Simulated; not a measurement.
# F, PBE: a self-consistent calculation at fixed positions

Program: an electronic-structure code (development build), plane waves with its own PAW datasets. The system is an isolated atom, molecule or cluster in a periodic box.

## Input

Lengths are in Å, energies in eV and positions fractional. Keys for the starting density, mixing and convergence are left out.

```yaml
crystal:
  lattice:
    - [7.05462, 0.0, 0.0]
    - [0.0, 7.05462, 0.0]
    - [0.0, 0.0, 7.05462]
  atoms:
    - { symbol: F, position: [0.5, 0.5, 0.5], spin: 1.0 }
kpoints:
  mp_grid: { grid: [1, 1, 1], shift: [0.0, 0.0, 0.0] }
magnetization:
  spin_polarized: true
scf:
  occupations: { method: fermi_dirac }
hamiltonian:
  pseudopotentials: { kind: paw }
  xc: pbe
basis:
  ecutwfc: 420
```

## Result

- Free energy: -804.4333 eV per cell, -804.4333 eV per atom (its zero depends on the PAW datasets)
- Energy extrapolated to zero smearing: -804.4254 eV per cell
- Valence electrons: 7
- k-points at the start of the run: 1 (the crystal's symmetry wasn't imposed)
- Spin: collinear
- Total spin moment of the cell: about 1.0 μB

Electrons near each atom are the smooth valence density's integral over a sphere (radii in Å: F 0.96). The spheres may overlap, only waves up to 11 Å⁻¹ are summed, and the values aren't ionic charges. The spin moments are the program's own, from other spheres that don't overlap.

| Atom | Electrons | Spin moment, μB |
|---|---|---|
| F 1 | 6.24 | 1.00 |

Long-wave Fourier components of the smooth valence density, as its integral over the cell times exp(-iG·r), in electrons:

| h k l | d, Å | Re | Im |
|---|---|---|---|
| 0 0 1 | 7.055 | -6.62 | 0.00 |
| 0 1 0 | 7.055 | -6.62 | 0.00 |
| 1 0 0 | 7.055 | -6.62 | 0.00 |
| 0 1 1 | 4.988 | 6.31 | 0.00 |
| 0 1 -1 | 4.988 | 6.23 | 0.00 |
| 1 0 1 | 4.988 | 6.23 | 0.00 |
| 1 0 -1 | 4.988 | 6.32 | 0.00 |
| 1 1 0 | 4.988 | 6.23 | 0.00 |
| 1 -1 0 | 4.988 | 6.32 | 0.00 |
| 1 1 1 | 4.073 | -5.91 | 0.00 |
| 1 1 -1 | 4.073 | -5.92 | 0.00 |
| 1 -1 1 | 4.073 | -5.92 | 0.00 |
| 1 -1 -1 | 4.073 | -6.07 | 0.00 |
| 0 0 2 | 3.527 | 5.65 | 0.00 |

This state isn't known to be the ground state.
